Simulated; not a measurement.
# Sn4Ni4Ce4, a composed functional +U: a self-consistent calculation at fixed positions

Program: an electronic-structure code (development build), plane waves with its own PAW datasets. The cell is a known structure type with other elements put in, then strained and with its atoms displaced. It was generated, and needn't be a real material.

## Input

Lengths are in Å, energies in eV and positions fractional. Keys for the starting density, mixing and convergence are left out.

```yaml
crystal:
  lattice:
    - [7.332296, 0.052958, 0.055871]
    - [0.033014, 4.509359, -0.046586]
    - [0.060099, -0.080384, 7.830995]
  atoms:
    - { symbol: Sn, position: [0.302681, 0.245707, 0.3932] }
    - { symbol: Sn, position: [0.22518, 0.751052, 0.887948] }
    - { symbol: Sn, position: [0.804903, 0.247462, 0.084768] }
    - { symbol: Sn, position: [0.687836, 0.737282, 0.613548] }
    - { symbol: Ni, position: [0.183518, 0.262708, 0.078332] }
    - { symbol: Ni, position: [0.30167, 0.749135, 0.613515] }
    - { symbol: Ni, position: [0.668115, 0.225607, 0.405997] }
    - { symbol: Ni, position: [0.806193, 0.727023, 0.912641] }
    - { symbol: Ce, position: [0.974216, 0.256119, 0.710692] }
    - { symbol: Ce, position: [0.507998, 0.776226, 0.19087] }
    - { symbol: Ce, position: [0.481652, 0.287905, 0.785313] }
    - { symbol: Ce, position: [0.998024, 0.701258, 0.276089] }
kpoints:
  mp_grid: { grid: [3, 4, 3], shift: [0.5, 0.5, 0.5] }
magnetization:
  spin_polarized: false
scf:
  occupations: { method: fermi_dirac }
hamiltonian:
  pseudopotentials: { kind: paw }
  xc:
    exchange: { pbe: { weight: 1.0, kappa: 0.636, mu: 0.1799 } }
    correlation: pbesol
  hubbard:
    projectors: all-electron-ortho-atomic
    sites:
      - { species: Ce, l: f, u_eff: 7.0 }
      - { species: Ni, l: d, u_eff: 5.46 }
basis:
  ecutwfc: 420
```

## Result

- Free energy: -73448.9598 eV per cell, -6120.7466 eV per atom (its zero depends on the PAW datasets)
- Energy extrapolated to zero smearing: -73448.6706 eV per cell
- Valence electrons: 176
- k-points at the start of the run: 18
- Spin: not polarised

Electrons near each atom are the smooth valence density's integral over a sphere (radii in Å: Sn 1.40, Ni 1.38, Ce 1.40). The spheres may overlap, only waves up to 11 Å⁻¹ are summed, and the values aren't ionic charges.

| Atom | Electrons |
|---|---|
| Sn 1 | 12.43 |
| Sn 2 | 12.65 |
| Sn 3 | 12.55 |
| Sn 4 | 12.49 |
| Ni 5 | 17.72 |
| Ni 6 | 17.90 |
| Ni 7 | 17.64 |
| Ni 8 | 17.79 |
| Ce 9 | 9.27 |
| Ce 10 | 9.29 |
| Ce 11 | 9.37 |
| Ce 12 | 9.26 |

Eigenvalues of the Hubbard occupation matrices (for one spin):

- Ni 5 3d: 0.88 0.90 0.91 0.93 0.93
- Ni 6 3d: 0.88 0.90 0.91 0.93 0.94
- Ni 7 3d: 0.88 0.90 0.91 0.93 0.93
- Ni 8 3d: 0.89 0.89 0.90 0.93 0.94
- Ce 9 4f: 0.01 0.01 0.01 0.01 0.01 0.01 0.37
- Ce 10 4f: 0.01 0.01 0.01 0.01 0.01 0.01 0.36
- Ce 11 4f: 0.01 0.01 0.01 0.01 0.01 0.01 0.31
- Ce 12 4f: 0.00 0.01 0.01 0.01 0.01 0.01 0.37

Long-wave Fourier components of the smooth valence density, as the integral over the cell of the density times exp(-iG·r), in electrons:

| h k l | d, Å | Re | Im |
|---|---|---|---|
| 0 0 1 | 7.829 | 5.42 | 5.01 |
| 1 0 0 | 7.331 | -3.77 | -0.69 |
| 1 0 1 | 5.393 | 26.3 | -0.55 |
| 1 0 -1 | 5.310 | 21.8 | 1.61 |
| 0 1 0 | 4.508 | -4.67 | -0.21 |
| 0 1 -1 | 3.942 | 29.3 | 4.82 |
| 0 0 2 | 3.914 | 10.8 | -1.80 |
| 0 1 1 | 3.872 | -37.0 | -2.19 |
| 1 1 0 | 3.866 | -3.76 | -0.68 |
| 1 -1 0 | 3.815 | -3.87 | 1.52 |
| 2 0 0 | 3.666 | -48.3 | 0.02 |
| 1 1 -1 | 3.480 | -23.5 | -14.2 |
| 1 0 2 | 3.476 | -12.8 | 0.51 |
| 1 -1 1 | 3.465 | 16.7 | 4.50 |

This state isn't known to be the ground state. Spin polarisation was switched off, and a magnetic state may lie much lower.
